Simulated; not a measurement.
# Ni2Sb2Se4Br2, PBE: a self-consistent calculation at fixed positions

Program: an electronic-structure code (development build), plane waves with its own PAW datasets. The cell is a known structure type with other elements put in, then strained and with its atoms displaced. It was generated, and needn't be a real material.

## Input

Lengths are in Å, energies in eV and positions fractional. Keys for the starting density, mixing and convergence are left out.

```yaml
crystal:
  lattice:
    - [0.070637, 3.810172, 0.045761]
    - [6.685627, -1.788893, 0.183389]
    - [-0.134582, -0.110814, -9.471346]
  atoms:
    - { symbol: Ni, position: [0.069866, 0.017134, 0.479206] }
    - { symbol: Sb, position: [0.240175, 0.525205, 0.817124] }
    - { symbol: Sb, position: [0.717308, 0.38595, 0.164339] }
    - { symbol: Se, position: [0.884831, 0.851276, 0.778017] }
    - { symbol: Se, position: [0.118981, 0.161665, 0.267653] }
    - { symbol: Br, position: [0.360842, 0.68616, 0.428114] }
    - { symbol: Br, position: [0.512366, 0.230951, 0.59014] }
    - { symbol: Se, position: [0.368987, 0.720176, 0.021022] }
    - { symbol: Se, position: [0.643995, 0.300181, 0.944059] }
    - { symbol: Ni, position: [0.977065, 0.040749, 0.98127] }
kpoints:
  mp_grid: { grid: [5, 3, 2], shift: [0.0, 0.0, 0.5] }
magnetization:
  spin_polarized: false
scf:
  occupations: { method: fermi_dirac, width: 0.0339 }
  lower_state_search: "off"
hamiltonian:
  pseudopotentials: { kind: paw }
  xc: pbe
basis:
  ecutwfc: 420
```

## Result

- Free energy: -52088.0580 eV per cell, -5208.8058 eV per atom (its zero depends on the PAW datasets)
- Energy extrapolated to zero smearing: -52088.0337 eV per cell
- Valence electrons: 144
- k-points at the start of the run: 15
- Spin: not polarised

Electrons near each atom are the smooth valence density's integral over a sphere (radii in Å: Ni 1.38, Sb 1.40, Se 1.40, Br 1.40). The spheres may overlap, only waves up to 11 Å⁻¹ are summed, and the values aren't ionic charges.

| Atom | Electrons |
|---|---|
| Ni 1 | 17.45 |
| Sb 2 | 13.17 |
| Sb 3 | 13.39 |
| Se 4 | 14.91 |
| Se 5 | 15.09 |
| Br 6 | 5.96 |
| Br 7 | 6.18 |
| Se 8 | 15.09 |
| Se 9 | 15.52 |
| Ni 10 | 17.41 |

Long-wave Fourier components of the smooth valence density, as its integral over the cell times exp(-iG·r), in electrons:

| h k l | d, Å | Re | Im |
|---|---|---|---|
| 0 0 1 | 9.461 | 32.1 | 4.25 |
| 0 1 0 | 6.714 | 17.7 | -13.1 |
| 0 1 -1 | 5.593 | 5.17 | 1.08 |
| 0 1 1 | 5.365 | -34.4 | -3.54 |
| 0 0 2 | 4.731 | 20.1 | 18.4 |
| 0 1 -2 | 3.950 | 23.0 | -5.68 |
| 0 1 2 | 3.789 | 16.8 | 8.00 |
| 1 0 0 | 3.697 | 22.3 | -6.68 |
| 1 -1 0 | 3.630 | 27.2 | 2.03 |
| 1 0 -1 | 3.484 | -3.39 | 13.9 |
| 1 0 1 | 3.405 | -13.7 | 13.6 |
| 1 -1 -1 | 3.400 | -9.85 | 8.24 |
| 1 -1 1 | 3.378 | -17.6 | 10.1 |
| 0 2 0 | 3.357 | 2.26 | -3.65 |

This state isn't known to be the ground state.
